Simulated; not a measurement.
# NdPd3, LDA: a self-consistent calculation at fixed positions

Program: an electronic-structure code (development build), plane waves with its own PAW datasets. The cell is disordered. It was generated, and needn't be a real material.

## Input

Lengths are in Å, energies in eV and positions fractional. Keys for the starting density, mixing and convergence are left out.

```yaml
crystal:
  lattice:
    - [4.712248, -0.885732, 0.011529]
    - [0.364895, 3.572603, -1.057939]
    - [-0.302418, -0.304351, 4.629658]
  atoms:
    - { symbol: Nd, position: [0.958602, 0.243735, 0.642492] }
    - { symbol: Pd, position: [0.687437, 0.713035, 0.109837] }
    - { symbol: Pd, position: [0.244299, 0.967925, 0.050843] }
    - { symbol: Pd, position: [0.438335, 0.638858, 0.536922] }
kpoints:
  mp_grid: { grid: [4, 5, 4], shift: [0.0, 0.5, 0.0] }
magnetization:
  spin_polarized: true
scf:
  occupations: { method: fermi_dirac }
hamiltonian:
  pseudopotentials: { kind: paw }
  xc: lda
basis:
  ecutwfc: 420
```

## Result

- Free energy: -27678.4163 eV per cell, -6919.6041 eV per atom (its zero depends on the PAW datasets)
- Energy extrapolated to zero smearing: -27678.2007 eV per cell
- Valence electrons: 68
- k-points at the start of the run: 42
- Spin: collinear
- Total spin moment of the cell: about 3.1 μB

Electrons near each atom are the smooth valence density's integral over a sphere (radii in Å: Nd 1.40, Pd 1.40). The spheres may overlap, only waves up to 11 Å⁻¹ are summed, and the values aren't ionic charges. The spin moments are the program's own, from other spheres that don't overlap.

| Atom | Electrons | Spin moment, μB |
|---|---|---|
| Nd 1 | 11.69 | 3.08 |
| Pd 2 | 17.47 | -0.06 |
| Pd 3 | 17.44 | -0.06 |
| Pd 4 | 17.43 | -0.06 |

Long-wave Fourier components of the smooth valence density, as its integral over the cell times exp(-iG·r), in electrons:

| h k l | d, Å | Re | Im |
|---|---|---|---|
| 1 0 0 | 4.762 | -9.45 | -4.25 |
| 0 0 1 | 4.340 | 5.00 | -3.11 |
| 0 1 0 | 3.487 | 1.68 | 17.3 |
| 0 1 -1 | 3.365 | 4.99 | 10.8 |
| 1 0 -1 | 3.350 | 0.52 | -5.37 |
| 1 0 1 | 3.082 | 6.54 | 5.79 |
| 1 -1 0 | 2.966 | 11.6 | 7.75 |
| 1 -1 1 | 2.797 | -5.05 | -29.3 |
| 1 1 -1 | 2.702 | -12.7 | -14.5 |
| 1 1 0 | 2.682 | 4.95 | -26.6 |
| 2 0 0 | 2.381 | -5.24 | 1.52 |
| 0 1 1 | 2.342 | 20.6 | 1.88 |
| 0 1 -2 | 2.233 | -6.79 | 10.5 |
| 1 -1 -1 | 2.205 | 9.70 | -12.3 |

This state isn't known to be the ground state. An open f shell has many self-consistent states, and a run often ends in a higher one.
